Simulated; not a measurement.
# Ga2P2As4K4, r2SCAN: a self-consistent calculation at fixed positions

Program: an electronic-structure code (development build), plane waves with its own PAW datasets. The cell is a known structure type with other elements put in, at an estimated volume. It was generated, and needn't be a real material.

## Input

Lengths are in Å, energies in eV and positions fractional. Keys for the starting density, mixing and convergence are left out.

```yaml
crystal:
  lattice:
    - [0.0, 0.0, 6.445384]
    - [6.601773, 0.0, 0.0]
    - [3.300886, 7.260028, -3.222692]
  atoms:
    - { symbol: Ga, position: [0.75, 0.5, 0.0] }
    - { symbol: Ga, position: [0.25, 0.5, 0.0] }
    - { symbol: P, position: [0.25, 0.0, 0.0] }
    - { symbol: P, position: [0.75, 0.0, 0.0] }
    - { symbol: As, position: [0.59463, 0.60684, 0.18926] }
    - { symbol: As, position: [0.40537, 0.39316, 0.81074] }
    - { symbol: As, position: [0.90537, 0.7961, 0.81074] }
    - { symbol: As, position: [0.09463, 0.2039, 0.18926] }
    - { symbol: K, position: [0.82584, 0.41583, 0.65168] }
    - { symbol: K, position: [0.17416, 0.58417, 0.34832] }
    - { symbol: K, position: [0.67416, 0.06751, 0.34832] }
    - { symbol: K, position: [0.32584, 0.93249, 0.65168] }
kpoints:
  mp_grid: { grid: [3, 3, 3], shift: [0.0, 0.0, 0.5] }
magnetization:
  spin_polarized: false
scf:
  occupations: { method: methfessel_paxton, width: 0.0101 }
  lower_state_search: "off"
hamiltonian:
  pseudopotentials: { kind: paw }
  xc: r2scan
basis:
  ecutwfc: 500
```

## Result

- Free energy: -34728.7931 eV per cell, -2894.0661 eV per atom (its zero depends on the PAW datasets)
- Energy extrapolated to zero smearing: -34728.7931 eV per cell
- Valence electrons: 132
- k-points at the start of the run: 8
- Spin: not polarised

Electrons near each atom are the smooth valence density's integral over a sphere (radii in Å: Ga 1.40, P 1.39, As 1.40, K 1.40). The spheres may overlap, only waves up to 11 Å⁻¹ are summed, and the values aren't ionic charges.

| Atom | Electrons |
|---|---|
| Ga 1 | 12.18 |
| Ga 2 | 12.18 |
| P 3 | 4.04 |
| P 4 | 4.04 |
| As 5 | 14.05 |
| As 6 | 14.05 |
| As 7 | 14.05 |
| As 8 | 14.05 |
| K 9 | 7.84 |
| K 10 | 7.84 |
| K 11 | 7.84 |
| K 12 | 7.84 |

Long-wave Fourier components of the smooth valence density, as its integral over the cell times exp(-iG·r), in electrons:

| h k l | d, Å | Re | Im |
|---|---|---|---|
| 0 0 1 | 7.260 | 35.2 | 0.00 |
| 0 1 0 | 6.010 | -28.1 | 0.00 |
| 0 1 1 | 6.010 | -28.1 | 0.00 |
| 0 1 2 | 3.903 | -13.4 | 0.00 |
| 0 1 -1 | 3.903 | -13.4 | 0.00 |
| 1 1 1 | 3.893 | -21.5 | 0.00 |
| 1 1 -1 | 3.893 | 21.5 | 0.00 |
| 1 -1 0 | 3.893 | 21.5 | 0.00 |
| 1 -1 -2 | 3.893 | -21.5 | 0.00 |
| 0 0 2 | 3.630 | -16.1 | 0.00 |
| 0 2 1 | 3.301 | -33.5 | 0.00 |
| 2 0 -1 | 3.223 | 40.7 | 0.00 |
| 0 2 0 | 3.005 | 21.2 | 0.00 |
| 0 2 2 | 3.005 | 21.2 | 0.00 |

This state isn't known to be the ground state.
